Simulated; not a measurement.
# B6Th, a composed functional: a self-consistent calculation at fixed positions

Program: an electronic-structure code (development build), plane waves with its own PAW datasets. The cell is disordered. It was generated, and needn't be a real material.

## Input

Lengths are in Å, energies in eV and positions fractional. Keys for the starting density, mixing and convergence are left out.

```yaml
crystal:
  lattice:
    - [4.972941, 0.040467, -0.43662]
    - [0.05961, 3.777522, -0.275657]
    - [-0.221534, -0.287697, 4.18895]
  atoms:
    - { symbol: B, position: [0.805387, 0.664694, 0.812478] }
    - { symbol: B, position: [0.751362, 0.179631, 0.637497] }
    - { symbol: B, position: [0.514705, 0.789745, 0.500797] }
    - { symbol: B, position: [0.630566, 0.458435, 0.165329] }
    - { symbol: B, position: [0.317069, 0.6444, 0.869091] }
    - { symbol: B, position: [0.593866, 0.956525, 0.087114] }
    - { symbol: Th, position: [0.149626, 0.266121, 0.292989] }
kpoints:
  mp_grid: { grid: [4, 5, 5], shift: [0.0, 0.5, 0.0] }
magnetization:
  spin_polarized: false
scf:
  occupations: { method: fermi_dirac }
  lower_state_search: "off"
hamiltonian:
  pseudopotentials: { kind: paw }
  xc: { exchange: rpw86, correlation: pbe }
basis:
  ecutwfc: 420
```

## Result

- Free energy: -14277.0194 eV per cell, -2039.5742 eV per atom (its zero depends on the PAW datasets)
- Energy extrapolated to zero smearing: -14276.9845 eV per cell
- Valence electrons: 30
- k-points at the start of the run: 51
- Spin: not polarised

Electrons near each atom are the smooth valence density's integral over a sphere (radii in Å: B 1.15, Th 1.40). The spheres may overlap, only waves up to 11 Å⁻¹ are summed, and the values aren't ionic charges.

| Atom | Electrons |
|---|---|
| B 1 | 2.81 |
| B 2 | 2.70 |
| B 3 | 3.03 |
| B 4 | 2.99 |
| B 5 | 2.76 |
| B 6 | 2.99 |
| Th 7 | 8.69 |

Long-wave Fourier components of the smooth valence density, as its integral over the cell times exp(-iG·r), in electrons:

| h k l | d, Å | Re | Im |
|---|---|---|---|
| 1 0 0 | 4.943 | -1.33 | -0.89 |
| 0 0 1 | 4.123 | -0.14 | -4.07 |
| 0 1 0 | 3.750 | -1.45 | -2.49 |
| 1 0 -1 | 3.404 | 2.70 | 1.72 |
| 1 1 0 | 3.002 | -2.65 | -2.90 |
| 0 1 -1 | 2.988 | 3.71 | 1.76 |
| 1 -1 0 | 2.972 | 1.29 | 4.51 |
| 1 0 1 | 2.972 | -3.78 | -0.10 |
| 1 1 -1 | 2.689 | 2.43 | -1.37 |
| 0 1 1 | 2.600 | -4.28 | 1.28 |
| 2 0 0 | 2.471 | -1.77 | -2.66 |
| 1 -1 1 | 2.443 | 0.71 | -3.37 |
| 1 -1 -1 | 2.380 | -0.89 | 0.75 |
| 2 0 -1 | 2.261 | 2.96 | 1.15 |

This state isn't known to be the ground state.
